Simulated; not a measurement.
# Te6Rb2NaTb, a composed functional: a self-consistent calculation at fixed positions

Program: an electronic-structure code (development build), plane waves with its own PAW datasets. The cell is a known structure type with other elements put in, at an estimated volume. It was generated, and needn't be a real material.

## Input

Lengths are in Å, energies in eV and positions fractional. Keys for the starting density, mixing and convergence are left out.

```yaml
crystal:
  lattice:
    - [0.0, 5.660946, 5.660946]
    - [5.660946, 0.0, 5.660946]
    - [5.660946, 5.660946, 0.0]
  atoms:
    - { symbol: Te, position: [0.75, 0.25, 0.25] }
    - { symbol: Te, position: [0.25, 0.75, 0.25] }
    - { symbol: Te, position: [0.25, 0.75, 0.75] }
    - { symbol: Te, position: [0.75, 0.25, 0.75] }
    - { symbol: Te, position: [0.25, 0.25, 0.75] }
    - { symbol: Te, position: [0.75, 0.75, 0.25] }
    - { symbol: Rb, position: [0.25, 0.25, 0.25] }
    - { symbol: Rb, position: [0.75, 0.75, 0.75] }
    - { symbol: Na, position: [0.5, 0.5, 0.5] }
    - { symbol: Tb, position: [0.0, 0.0, 0.0] }
kpoints:
  mp_grid: { grid: [3, 3, 3], shift: [0.0, 0.0, 0.0] }
magnetization:
  spin_polarized: false
scf:
  occupations: { method: gaussian, width: 0.0386 }
  lower_state_search: "off"
hamiltonian:
  pseudopotentials: { kind: paw }
  xc: { exchange: pbe, correlation: pbe }
basis:
  ecutwfc: 420
```

## Result

- Free energy: -59844.1087 eV per cell, -5984.4109 eV per atom (its zero depends on the PAW datasets)
- Energy extrapolated to zero smearing: -59844.0867 eV per cell
- Valence electrons: 142
- k-points at the start of the run: 4
- Spin: not polarised

Electrons near each atom are the smooth valence density's integral over a sphere (radii in Å: Te 1.40, Rb 1.40, Na 1.40, Tb 1.40). The spheres may overlap, only waves up to 11 Å⁻¹ are summed, and the values aren't ionic charges.

| Atom | Electrons |
|---|---|
| Te 1 | 14.06 |
| Te 2 | 14.06 |
| Te 3 | 14.06 |
| Te 4 | 14.06 |
| Te 5 | 14.06 |
| Te 6 | 14.06 |
| Rb 7 | 7.45 |
| Rb 8 | 7.45 |
| Na 9 | 8.57 |
| Tb 10 | 17.14 |

Long-wave Fourier components of the smooth valence density, as its integral over the cell times exp(-iG·r), in electrons:

| h k l | d, Å | Re | Im |
|---|---|---|---|
| 0 0 1 | 6.537 | 8.51 | 0.00 |
| 0 1 0 | 6.537 | 8.51 | 0.00 |
| 1 0 0 | 6.537 | 8.51 | 0.00 |
| 1 1 1 | 6.537 | 8.51 | 0.00 |
| 0 1 1 | 5.661 | 37.4 | 0.00 |
| 1 0 1 | 5.661 | 37.4 | 0.00 |
| 1 1 0 | 5.661 | 37.4 | 0.00 |
| 0 1 -1 | 4.003 | 9.30 | 0.00 |
| 1 0 -1 | 4.003 | 9.30 | 0.00 |
| 1 1 2 | 4.003 | 9.30 | 0.00 |
| 1 2 1 | 4.003 | 9.30 | 0.00 |
| 1 -1 0 | 4.003 | 9.30 | 0.00 |
| 2 1 1 | 4.003 | 9.30 | 0.00 |
| 0 1 2 | 3.414 | 5.73 | 0.00 |

This state isn't known to be the ground state.
